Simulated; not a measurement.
# MnNb, a composed functional: a self-consistent calculation at fixed positions

Program: an electronic-structure code (development build), plane waves with its own PAW datasets. The cell is a known structure type with other elements put in, then strained and with its atoms displaced. It was generated, and needn't be a real material.

## Input

Lengths are in Å, energies in eV and positions fractional. Keys for the starting density, mixing and convergence are left out.

```yaml
crystal:
  lattice:
    - [3.129212, -0.017788, -0.024638]
    - [-0.017788, 3.012783, 0.021718]
    - [-0.024638, 0.021718, 3.103282]
  atoms:
    - { symbol: Mn, position: [0.992424, 0.017649, 0.982414], spin: 4.5 }
    - { symbol: Nb, position: [0.537102, 0.498497, 0.517436], spin: -1.0 }
kpoints:
  mp_grid: { grid: [6, 6, 6], shift: [0, 0, 0] }
magnetization:
  spin_polarized: true
scf:
  occupations: { method: methfessel_paxton, width: 0.0142 }
hamiltonian:
  pseudopotentials: { kind: paw }
  xc:
    exchange: pbe
    correlation: pbe
    exx: [{ coeff: 0.375, omega: 0.92 }, { coeff: 0.086 }]
basis:
  ecutwfc: 420
```

## Result

- Free energy: -8452.3141 eV per cell, -4226.1570 eV per atom (its zero depends on the PAW datasets)
- Energy extrapolated to zero smearing: -8452.3141 eV per cell
- Valence electrons: 28
- k-points at the start of the run: 112
- Spin: collinear
- Total spin moment of the cell: about 1.8 μB

Electrons near each atom are the smooth valence density's integral over a sphere (radii in Å: Mn 1.40, Nb 1.40). The spheres may overlap, only waves up to 11 Å⁻¹ are summed, and the values aren't ionic charges. The spin moments are the program's own, from other spheres that don't overlap.

| Atom | Electrons | Spin moment, μB |
|---|---|---|
| Mn 1 | 14.86 | 3.29 |
| Nb 2 | 11.63 | -0.98 |

Long-wave Fourier components of the smooth valence density, as its integral over the cell times exp(-iG·r), in electrons:

| h k l | d, Å | Re | Im |
|---|---|---|---|
| 1 0 0 | 3.129 | 3.74 | 2.18 |
| 0 0 1 | 3.103 | 3.55 | 1.96 |
| 0 1 0 | 3.012 | 3.55 | -1.23 |
| 1 0 -1 | 2.221 | 12.7 | -1.07 |
| 1 0 1 | 2.186 | 12.1 | -0.16 |
| 1 -1 0 | 2.183 | 12.2 | 0.25 |
| 0 1 1 | 2.177 | 12.4 | -0.43 |
| 1 1 0 | 2.158 | 12.2 | -1.44 |
| 0 1 -1 | 2.146 | 12.0 | -1.27 |
| 1 -1 -1 | 1.803 | 3.67 | 0.71 |
| 1 1 -1 | 1.772 | 3.55 | -0.80 |
| 1 1 1 | 1.771 | 3.77 | 1.23 |
| 1 -1 1 | 1.768 | 3.55 | 2.69 |
| 2 0 0 | 1.564 | 7.32 | -0.38 |

This state isn't known to be the ground state.
